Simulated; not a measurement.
# Cu4Ge4Cs4, PBE: a self-consistent calculation at fixed positions

Program: an electronic-structure code (development build), plane waves with its own PAW datasets. The cell is a known structure type with other elements put in, at an estimated volume. It was generated, and needn't be a real material.

## Input

Lengths are in Å, energies in eV and positions fractional. Keys for the starting density, mixing and convergence are left out.

```yaml
crystal:
  lattice:
    - [0.0, 0.0, 6.072117]
    - [5.218225, -5.218225, 3.036058]
    - [5.218225, 5.218225, -3.036058]
  atoms:
    - { symbol: Cu, position: [0.1398, 0.0, 0.2796] }
    - { symbol: Cu, position: [0.1398, 0.7204, 0.0] }
    - { symbol: Cu, position: [0.8602, 0.0, 0.7204] }
    - { symbol: Cu, position: [0.8602, 0.2796, 0.0] }
    - { symbol: Ge, position: [0.0, 0.2788, 0.2788] }
    - { symbol: Ge, position: [0.2788, 0.7212, 0.2788] }
    - { symbol: Ge, position: [0.0, 0.7212, 0.7212] }
    - { symbol: Ge, position: [0.7212, 0.2788, 0.7212] }
    - { symbol: Cs, position: [0.5, 0.6866, 0.6866] }
    - { symbol: Cs, position: [0.1866, 0.3134, 0.6866] }
    - { symbol: Cs, position: [0.5, 0.3134, 0.3134] }
    - { symbol: Cs, position: [0.8134, 0.6866, 0.3134] }
kpoints:
  mp_grid: { grid: [4, 3, 3], shift: [0.0, 0.0, 0.0] }
magnetization:
  spin_polarized: false
scf:
  occupations: { method: fermi_dirac }
  lower_state_search: "off"
hamiltonian:
  pseudopotentials: { kind: paw }
  xc: pbe
basis:
  ecutwfc: 420
```

## Result

- Free energy: -66351.1023 eV per cell, -5529.2585 eV per atom (its zero depends on the PAW datasets)
- Energy extrapolated to zero smearing: -66350.9891 eV per cell
- Valence electrons: 168
- k-points at the start of the run: 14
- Spin: not polarised

Electrons near each atom are the smooth valence density's integral over a sphere (radii in Å: Cu 1.40, Ge 1.40, Cs 1.40). The spheres may overlap, only waves up to 11 Å⁻¹ are summed, and the values aren't ionic charges.

| Atom | Electrons |
|---|---|
| Cu 1 | 19.00 |
| Cu 2 | 19.00 |
| Cu 3 | 19.00 |
| Cu 4 | 19.00 |
| Ge 5 | 13.59 |
| Ge 6 | 13.59 |
| Ge 7 | 13.59 |
| Ge 8 | 13.59 |
| Cs 9 | 6.79 |
| Cs 10 | 6.79 |
| Cs 11 | 6.79 |
| Cs 12 | 6.79 |

Long-wave Fourier components of the smooth valence density, as its integral over the cell times exp(-iG·r), in electrons:

| h k l | d, Å | Re | Im |
|---|---|---|---|
| 0 0 1 | 7.380 | 8.78 | 0.00 |
| 0 1 0 | 7.380 | 8.78 | 0.00 |
| 1 0 0 | 5.248 | 56.8 | 0.00 |
| 1 0 -1 | 5.248 | 56.8 | 0.00 |
| 1 1 0 | 5.248 | 56.8 | 0.00 |
| 1 1 -1 | 5.248 | 56.8 | 0.00 |
| 0 1 1 | 5.218 | -7.65 | 0.00 |
| 0 1 -1 | 5.218 | -7.65 | 0.00 |
| 1 0 1 | 3.700 | -22.4 | 0.00 |
| 1 1 1 | 3.700 | -22.4 | 0.00 |
| 1 -1 0 | 3.700 | -22.4 | 0.00 |
| 1 -1 -1 | 3.700 | -22.4 | 0.00 |
| 1 0 -2 | 3.700 | -22.4 | 0.00 |
| 1 1 -2 | 3.700 | -22.4 | 0.00 |

This state isn't known to be the ground state.
